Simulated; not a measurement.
# Ga2Co4O8, a composed functional: a self-consistent calculation at fixed positions

Program: an electronic-structure code (development build), plane waves with its own PAW datasets. The cell is a known structure type with other elements put in, at an estimated volume. It was generated, and needn't be a real material.

## Input

Lengths are in Å, energies in eV and positions fractional. Keys for the starting density, mixing and convergence are left out.

```yaml
crystal:
  lattice:
    - [4.80035733, 0.0, 0.0]
    - [0.0, 8.53075684, 0.0]
    - [0.0, 0.0, 2.65079951]
  atoms:
    - { symbol: Ga, position: [0.0, 0.0, 0.0] }
    - { symbol: Ga, position: [0.5, 0.5, 0.0] }
    - { symbol: Co, position: [0.0819, 0.3329, 0.5] }
    - { symbol: Co, position: [0.9181, 0.6671, 0.5] }
    - { symbol: Co, position: [0.5819, 0.1671, 0.5] }
    - { symbol: Co, position: [0.4181, 0.8329, 0.5] }
    - { symbol: O, position: [0.2164, 0.0448, 0.5] }
    - { symbol: O, position: [0.7836, 0.9552, 0.5] }
    - { symbol: O, position: [0.7164, 0.4552, 0.5] }
    - { symbol: O, position: [0.2836, 0.5448, 0.5] }
    - { symbol: O, position: [0.3925, 0.3087, 0.0] }
    - { symbol: O, position: [0.6075, 0.6913, 0.0] }
    - { symbol: O, position: [0.8925, 0.1913, 0.0] }
    - { symbol: O, position: [0.1075, 0.8087, 0.0] }
kpoints:
  mp_grid: { grid: [4, 2, 7], shift: [0.5, 0.0, 0.0] }
magnetization:
  spin_polarized: false
scf:
  occupations: { method: fermi_dirac }
  lower_state_search: "off"
hamiltonian:
  pseudopotentials: { kind: paw }
  xc: { exchange: { slater: 0.28, b88: 0.72 }, correlation: pbesol }
basis:
  ecutwfc: 420
```

## Result

- Free energy: -32467.5450 eV per cell, -2319.1104 eV per atom (its zero depends on the PAW datasets)
- Energy extrapolated to zero smearing: -32467.2509 eV per cell
- Valence electrons: 142
- k-points at the start of the run: 16
- Spin: not polarised

Electrons near each atom are the smooth valence density's integral over a sphere (radii in Å: Ga 1.40, Co 1.39, O 0.95). The spheres may overlap, only waves up to 11 Å⁻¹ are summed, and the values aren't ionic charges.

| Atom | Electrons |
|---|---|
| Ga 1 | 16.72 |
| Ga 2 | 16.72 |
| Co 3 | 17.24 |
| Co 4 | 17.24 |
| Co 5 | 17.24 |
| Co 6 | 17.24 |
| O 7 | 5.96 |
| O 8 | 5.96 |
| O 9 | 5.96 |
| O 10 | 5.96 |
| O 11 | 5.86 |
| O 12 | 5.86 |
| O 13 | 5.86 |
| O 14 | 5.86 |

Long-wave Fourier components of the smooth valence density, as its integral over the cell times exp(-iG·r), in electrons:

| h k l | d, Å | Re | Im |
|---|---|---|---|
| 0 2 0 | 4.265 | -5.53 | 0.00 |
| 1 1 0 | 4.184 | 6.13 | 0.00 |
| 1 -1 0 | 4.184 | 6.13 | 0.00 |
| 1 2 0 | 3.188 | 19.9 | 0.00 |
| 1 -2 0 | 3.188 | -19.9 | 0.00 |
| 0 0 1 | 2.651 | -29.9 | 0.00 |
| 1 3 0 | 2.447 | 46.5 | 0.00 |
| 1 -3 0 | 2.447 | 46.5 | 0.00 |
| 2 0 0 | 2.400 | 28.2 | 0.00 |
| 2 1 0 | 2.311 | -20.6 | 0.00 |
| 2 -1 0 | 2.311 | 20.6 | 0.00 |
| 0 2 1 | 2.251 | 14.3 | 0.00 |
| 0 2 -1 | 2.251 | 14.3 | 0.00 |
| 1 1 1 | 2.239 | 34.5 | 0.00 |

This state isn't known to be the ground state.
